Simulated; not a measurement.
# P2SrOs2, BLYP: a self-consistent calculation at fixed positions

Program: an electronic-structure code (development build), plane waves with its own PAW datasets. The cell is a known structure type with other elements put in, at an estimated volume. It was generated, and needn't be a real material.

## Input

Lengths are in Å, energies in eV and positions fractional. Keys for the starting density, mixing and convergence are left out.

```yaml
crystal:
  lattice:
    - [0.0, 4.039722, 0.0]
    - [4.039722, 0.0, 0.0]
    - [2.019861, 2.019861, -5.57678]
  atoms:
    - { symbol: P, position: [0.375, 0.375, 0.25] }
    - { symbol: P, position: [0.625, 0.625, 0.75] }
    - { symbol: Sr, position: [0.0, 0.0, 0.0] }
    - { symbol: Os, position: [0.75, 0.25, 0.5] }
    - { symbol: Os, position: [0.25, 0.75, 0.5] }
kpoints:
  mp_grid: { grid: [5, 5, 3], shift: [0.5, 0.5, 0.0] }
magnetization:
  spin_polarized: false
scf:
  occupations: { method: fermi_dirac }
  lower_state_search: "off"
hamiltonian:
  pseudopotentials: { kind: paw }
  xc: blyp
basis:
  ecutwfc: 420
```

## Result

- Free energy: -27897.2840 eV per cell, -5579.4568 eV per atom (its zero depends on the PAW datasets)
- Energy extrapolated to zero smearing: -27897.2288 eV per cell
- Valence electrons: 52
- k-points at the start of the run: 24
- Spin: not polarised

Electrons near each atom are the smooth valence density's integral over a sphere (radii in Å: P 1.39, Sr 1.40, Os 1.40). The spheres may overlap, only waves up to 11 Å⁻¹ are summed, and the values aren't ionic charges.

| Atom | Electrons |
|---|---|
| P 1 | 4.96 |
| P 2 | 4.96 |
| Sr 3 | 8.12 |
| Os 4 | 15.01 |
| Os 5 | 15.01 |

Long-wave Fourier components of the smooth valence density, as its integral over the cell times exp(-iG·r), in electrons:

| h k l | d, Å | Re | Im |
|---|---|---|---|
| 0 0 1 | 5.577 | -19.3 | 0.00 |
| 0 1 0 | 3.798 | 2.15 | 0.00 |
| 0 1 1 | 3.798 | 2.15 | 0.00 |
| 1 0 0 | 3.798 | 2.15 | 0.00 |
| 1 0 1 | 3.798 | 2.15 | 0.00 |
| 1 1 1 | 2.857 | -9.73 | 0.00 |
| 1 -1 0 | 2.857 | -9.75 | 0.00 |
| 0 0 2 | 2.788 | 17.8 | 0.00 |
| 0 1 2 | 2.736 | 6.11 | 0.00 |
| 0 1 -1 | 2.736 | 6.11 | 0.00 |
| 1 0 2 | 2.736 | 6.11 | 0.00 |
| 1 0 -1 | 2.736 | 6.11 | 0.00 |
| 1 1 0 | 2.542 | 18.7 | 0.00 |
| 1 1 2 | 2.542 | 18.7 | 0.00 |

This state isn't known to be the ground state.
